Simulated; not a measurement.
# Rb2MnF6Se, a composed functional: a self-consistent calculation at fixed positions

Program: an electronic-structure code (development build), plane waves with its own PAW datasets. The cell is a crystal's, with a point defect. It was generated, and needn't be a real material.

## Input

Lengths are in Å, energies in eV and positions fractional. Keys for the starting density, mixing and convergence are left out.

```yaml
crystal:
  lattice:
    - [-0.010708, 4.349481, 4.395311]
    - [4.477036, -0.057545, 4.442149]
    - [4.448435, 4.367718, -0.028945]
  atoms:
    - { symbol: Rb, position: [0.262959, 0.238441, 0.2472] }
    - { symbol: Rb, position: [0.745118, 0.750043, 0.762139] }
    - { symbol: Mn, position: [0.014572, 0.008615, 0.982974] }
    - { symbol: F, position: [0.792053, 0.216586, 0.182333] }
    - { symbol: F, position: [0.221434, 0.795171, 0.196737] }
    - { symbol: F, position: [0.183224, 0.807236, 0.799981] }
    - { symbol: F, position: [0.809933, 0.21211, 0.789357] }
    - { symbol: F, position: [0.205461, 0.178433, 0.817719] }
    - { symbol: F, position: [0.806343, 0.814769, 0.211629] }
    - { symbol: Se, position: [0.473337, 0.526479, 0.466872] }
kpoints:
  mp_grid: { grid: [4, 4, 4], shift: [0.5, 0.0, 0.5] }
magnetization:
  spin_polarized: false
scf:
  occupations: { method: fermi_dirac }
  lower_state_search: "off"
hamiltonian:
  pseudopotentials: { kind: paw }
  xc: { exchange: { rpw86: 0.51, slater: 0.49 }, correlation: lyp }
basis:
  ecutwfc: 420
```

## Result

- Free energy: -20540.3863 eV per cell, -2054.0386 eV per atom (its zero depends on the PAW datasets)
- Energy extrapolated to zero smearing: -20540.1680 eV per cell
- Valence electrons: 91
- k-points at the start of the run: 32
- Spin: not polarised

Electrons near each atom are the smooth valence density's integral over a sphere (radii in Å: Rb 1.40, Mn 1.40, F 0.96, Se 1.40). The spheres may overlap, only waves up to 11 Å⁻¹ are summed, and the values aren't ionic charges.

| Atom | Electrons |
|---|---|
| Rb 1 | 7.41 |
| Rb 2 | 7.41 |
| Mn 3 | 17.93 |
| F 4 | 6.69 |
| F 5 | 6.69 |
| F 6 | 6.73 |
| F 7 | 6.71 |
| F 8 | 6.82 |
| F 9 | 6.70 |
| Se 10 | 14.56 |

Long-wave Fourier components of the smooth valence density, as its integral over the cell times exp(-iG·r), in electrons:

| h k l | d, Å | Re | Im |
|---|---|---|---|
| 0 1 0 | 5.166 | 12.0 | 1.39 |
| 0 0 1 | 5.122 | 12.4 | -1.54 |
| 1 0 0 | 5.093 | 10.3 | -3.47 |
| 1 1 1 | 5.076 | 11.9 | -3.90 |
| 0 1 1 | 4.468 | 28.3 | 0.65 |
| 1 1 0 | 4.433 | 28.9 | -3.18 |
| 1 0 1 | 4.387 | 26.7 | 6.28 |
| 1 2 1 | 3.153 | 24.7 | -0.64 |
| 0 1 -1 | 3.145 | 23.0 | -6.87 |
| 1 -1 0 | 3.144 | 22.3 | 1.44 |
| 1 0 -1 | 3.141 | 23.7 | -4.69 |
| 1 1 2 | 3.116 | 22.3 | 1.89 |
| 2 1 1 | 3.092 | 22.8 | 6.68 |
| 0 2 1 | 2.702 | -2.08 | 1.73 |

This state isn't known to be the ground state.
